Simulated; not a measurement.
# GaTiCo2, PBE: a self-consistent calculation at fixed positions

Program: an electronic-structure code (development build), plane waves with its own PAW datasets. The cell matches entry 1524094 of the Crystallography Open Database, at 0.983 times its volume per atom.

## Input

Lengths are in Å, energies in eV and positions fractional. Keys for the starting density, mixing and convergence are left out.

```yaml
crystal:
  lattice:
    - [0.0, 2.905454, 2.905454]
    - [2.905454, 0.0, 2.905454]
    - [2.905454, 2.905454, 0.0]
  atoms:
    - { symbol: Ga, position: [0.0, 0.0, 0.0] }
    - { symbol: Ti, position: [0.5, 0.5, 0.5] }
    - { symbol: Co, position: [0.25, 0.25, 0.25] }
    - { symbol: Co, position: [0.75, 0.75, 0.75] }
kpoints:
  mp_grid: { grid: [5, 5, 5], shift: [0.0, 0.0, 0.0] }
magnetization:
  spin_polarized: false
scf:
  occupations: { method: fermi_dirac, width: 0.0169 }
  lower_state_search: "off"
hamiltonian:
  pseudopotentials: { kind: paw }
  xc: pbe
basis:
  ecutwfc: 420
```

## Result

- Free energy: -16536.9703 eV per cell, -4134.2426 eV per atom (its zero depends on the PAW datasets)
- Energy extrapolated to zero smearing: -16536.9668 eV per cell
- Valence electrons: 59
- k-points at the start of the run: 10
- Spin: not polarised

Electrons near each atom are the smooth valence density's integral over a sphere (radii in Å: Ga 1.40, Ti 1.40, Co 1.39). The spheres may overlap, only waves up to 11 Å⁻¹ are summed, and the values aren't ionic charges.

| Atom | Electrons |
|---|---|
| Ga 1 | 12.44 |
| Ti 2 | 11.16 |
| Co 3 | 16.87 |
| Co 4 | 16.87 |

Long-wave Fourier components of the smooth valence density, as its integral over the cell times exp(-iG·r), in electrons:

| h k l | d, Å | Re | Im |
|---|---|---|---|
| 0 0 1 | 3.355 | 1.70 | 0.00 |
| 0 1 0 | 3.355 | 1.70 | 0.00 |
| 1 0 0 | 3.355 | 1.70 | 0.00 |
| 1 1 1 | 3.355 | 1.70 | 0.00 |
| 0 1 1 | 2.905 | -8.81 | 0.00 |
| 1 0 1 | 2.905 | -8.81 | 0.00 |
| 1 1 0 | 2.905 | -8.81 | 0.00 |
| 0 1 -1 | 2.054 | 31.5 | 0.00 |
| 1 0 -1 | 2.054 | 31.5 | 0.00 |
| 1 1 2 | 2.054 | 31.5 | 0.00 |
| 1 -1 0 | 2.054 | 31.5 | 0.00 |
| 1 2 1 | 2.054 | 31.5 | 0.00 |
| 2 1 1 | 2.054 | 31.5 | 0.00 |
| 0 1 2 | 1.752 | 2.24 | 0.00 |

This state isn't known to be the ground state.
